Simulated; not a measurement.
# BCl, r2SCAN: a self-consistent calculation at fixed positions

Program: an electronic-structure code (development build), plane waves with its own PAW datasets. The system is an isolated atom, molecule or cluster in a periodic box.

## Input

Lengths are in Å, energies in eV and positions fractional. Keys for the starting density, mixing and convergence are left out.

```yaml
crystal:
  lattice:
    - [10.901726, 0.0, 0.0]
    - [0.0, 10.901726, 0.0]
    - [0.0, 0.0, 10.901726]
  atoms:
    - { symbol: B, position: [0.5, 0.5, 0.426954016], spin: 2.0 }
    - { symbol: Cl, position: [0.5, 0.5, 0.573045984], spin: 2.0 }
kpoints:
  mp_grid: { grid: [1, 1, 1], shift: [0.0, 0.0, 0.0] }
magnetization:
  spin_polarized: true
scf:
  occupations: { method: fermi_dirac }
hamiltonian:
  pseudopotentials: { kind: paw }
  xc: r2scan
basis:
  ecutwfc: 500
```

## Result

- Free energy: -1237.7221 eV per cell, -618.8611 eV per atom (its zero depends on the PAW datasets)
- Energy extrapolated to zero smearing: -1237.7221 eV per cell
- Valence electrons: 10
- k-points at the start of the run: 1
- Spin: collinear, with every site's spin moment under 0.01 μB

Electrons near each atom are the smooth valence density's integral over a sphere (radii in Å: B 1.15, Cl 1.28). The spheres may overlap, only waves up to 11 Å⁻¹ are summed, and the values aren't ionic charges.

| Atom | Electrons |
|---|---|
| B 1 | 2.82 |
| Cl 2 | 6.44 |

Long-wave Fourier components of the smooth valence density, as its integral over the cell times exp(-iG·r), in electrons:

| h k l | d, Å | Re | Im |
|---|---|---|---|
| 0 0 1 | 10.902 | -8.35 | 1.46 |
| 0 1 0 | 10.902 | -9.42 | 0.00 |
| 1 0 0 | 10.902 | -9.42 | 0.00 |
| 0 1 1 | 7.709 | 7.88 | -1.41 |
| 0 1 -1 | 7.709 | 7.88 | 1.41 |
| 1 0 1 | 7.709 | 7.88 | -1.41 |
| 1 0 -1 | 7.709 | 7.88 | 1.41 |
| 1 1 0 | 7.709 | 8.88 | 0.00 |
| 1 -1 0 | 7.709 | 8.88 | 0.00 |
| 1 1 1 | 6.294 | -7.43 | 1.35 |
| 1 1 -1 | 6.294 | -7.43 | -1.35 |
| 1 -1 1 | 6.294 | -7.43 | 1.35 |
| 1 -1 -1 | 6.294 | -7.43 | -1.35 |
| 0 0 2 | 5.451 | 4.57 | -2.51 |

This state isn't known to be the ground state.
